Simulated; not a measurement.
# NaCrS2, PBE: a self-consistent calculation at fixed positions

Program: an electronic-structure code (development build), plane waves with its own PAW datasets. The cell is disordered. It was generated, and needn't be a real material.

## Input

Lengths are in Å, energies in eV and positions fractional. Keys for the starting density, mixing and convergence are left out.

```yaml
crystal:
  lattice:
    - [3.430654, -0.14395, -0.832366]
    - [-0.055105, 5.168247, -0.100647]
    - [-0.632172, -0.196111, 4.633284]
  atoms:
    - { symbol: Na, position: [0.94742, 0.783936, 0.928891] }
    - { symbol: Cr, position: [0.685917, 0.094864, 0.382576] }
    - { symbol: S, position: [0.22087, 0.566221, 0.484593] }
    - { symbol: S, position: [0.269804, 0.291931, 0.881065] }
kpoints:
  mp_grid: { grid: [6, 4, 4], shift: [0.0, 0.5, 0.0] }
magnetization:
  spin_polarized: false
scf:
  occupations: { method: fermi_dirac }
  lower_state_search: "off"
hamiltonian:
  pseudopotentials: { kind: paw }
  xc: pbe
basis:
  ecutwfc: 420
```

## Result

- Free energy: -6665.7308 eV per cell, -1666.4327 eV per atom (its zero depends on the PAW datasets)
- Energy extrapolated to zero smearing: -6665.5866 eV per cell
- Valence electrons: 35
- k-points at the start of the run: 48
- Spin: not polarised

Electrons near each atom are the smooth valence density's integral over a sphere (radii in Å: Na 1.40, Cr 1.40, S 1.32). The spheres may overlap, only waves up to 11 Å⁻¹ are summed, and the values aren't ionic charges.

| Atom | Electrons |
|---|---|
| Na 1 | 8.41 |
| Cr 2 | 12.75 |
| S 3 | 5.15 |
| S 4 | 5.20 |

Long-wave Fourier components of the smooth valence density, as the integral over the cell of the density times exp(-iG·r), in electrons:

| h k l | d, Å | Re | Im |
|---|---|---|---|
| 0 1 0 | 5.146 | 6.15 | -1.54 |
| 0 0 1 | 4.347 | -2.57 | -1.97 |
| 0 1 -1 | 3.464 | 2.05 | 12.0 |
| 1 0 0 | 3.284 | 2.89 | 5.38 |
| 1 0 -1 | 3.256 | 1.12 | -9.02 |
| 0 1 1 | 3.194 | -7.11 | 1.79 |
| 1 -1 0 | 2.865 | -3.24 | 1.50 |
| 1 -1 -1 | 2.765 | 5.74 | -18.0 |
| 1 1 -1 | 2.738 | -6.66 | 0.76 |
| 1 1 0 | 2.681 | -0.43 | 17.4 |
| 0 2 0 | 2.573 | -2.91 | -5.81 |
| 0 2 -1 | 2.299 | -2.32 | 14.1 |
| 1 0 1 | 2.253 | 11.3 | 1.12 |
| 1 0 -2 | 2.227 | 10.1 | -0.69 |

This state isn't known to be the ground state. Spin polarisation was switched off, and a magnetic state may lie much lower.
